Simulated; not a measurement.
# TiBaGeH, PBE: a self-consistent calculation at fixed positions

Program: an electronic-structure code (development build), plane waves with its own PAW datasets. The cell is a known structure type with other elements put in, at an estimated volume. It was generated, and needn't be a real material.

## Input

Lengths are in Å, energies in eV and positions fractional. Keys for the starting density, mixing and convergence are left out.

```yaml
crystal:
  lattice:
    - [2.142041, 3.710121, 0.0]
    - [-2.142041, 3.710121, 0.0]
    - [0.0, 0.0, 5.158268]
  atoms:
    - { symbol: Ti, position: [0.6667, 0.6666, 0.5506] }
    - { symbol: Ba, position: [0.0, 0.0, 0.0] }
    - { symbol: Ge, position: [0.3333, 0.3334, 0.4463] }
    - { symbol: H, position: [0.6667, 0.6666, 0.883] }
kpoints:
  mp_grid: { grid: [5, 5, 4], shift: [0.0, 0.0, 0.5] }
magnetization:
  spin_polarized: false
scf:
  occupations: { method: fermi_dirac }
  lower_state_search: "off"
hamiltonian:
  pseudopotentials: { kind: paw }
  xc: pbe
basis:
  ecutwfc: 420
```

## Result

- Free energy: -12761.0538 eV per cell, -3190.2635 eV per atom (its zero depends on the PAW datasets)
- Energy extrapolated to zero smearing: -12760.9751 eV per cell
- Valence electrons: 37
- k-points at the start of the run: 30
- Spin: not polarised

Electrons near each atom are the smooth valence density's integral over a sphere (radii in Å: Ti 1.40, Ba 1.40, Ge 1.40, H 0.66). The spheres may overlap, only waves up to 11 Å⁻¹ are summed, and the values aren't ionic charges.

| Atom | Electrons |
|---|---|
| Ti 1 | 11.01 |
| Ba 2 | 7.43 |
| Ge 3 | 13.19 |
| H 4 | 0.72 |

Long-wave Fourier components of the smooth valence density, as its integral over the cell times exp(-iG·r), in electrons:

| h k l | d, Å | Re | Im |
|---|---|---|---|
| 0 0 1 | 5.158 | -13.6 | -0.35 |
| 0 1 0 | 3.710 | -5.28 | -1.40 |
| 1 0 0 | 3.710 | -5.27 | -1.40 |
| 1 1 0 | 3.710 | -5.27 | 1.40 |
| 0 1 1 | 3.012 | 6.01 | 2.68 |
| 0 1 -1 | 3.012 | 16.4 | 2.29 |
| 1 0 1 | 3.012 | 6.00 | 2.68 |
| 1 0 -1 | 3.012 | 16.4 | 2.29 |
| 1 1 1 | 3.012 | 16.4 | -2.29 |
| 1 1 -1 | 3.012 | 6.00 | -2.68 |
| 0 0 2 | 2.579 | 14.6 | 2.47 |
| 1 2 0 | 2.142 | 14.8 | 0.00 |
| 1 -1 0 | 2.142 | 14.8 | 0.00 |
| 2 1 0 | 2.142 | 14.8 | 0.00 |

This state isn't known to be the ground state.
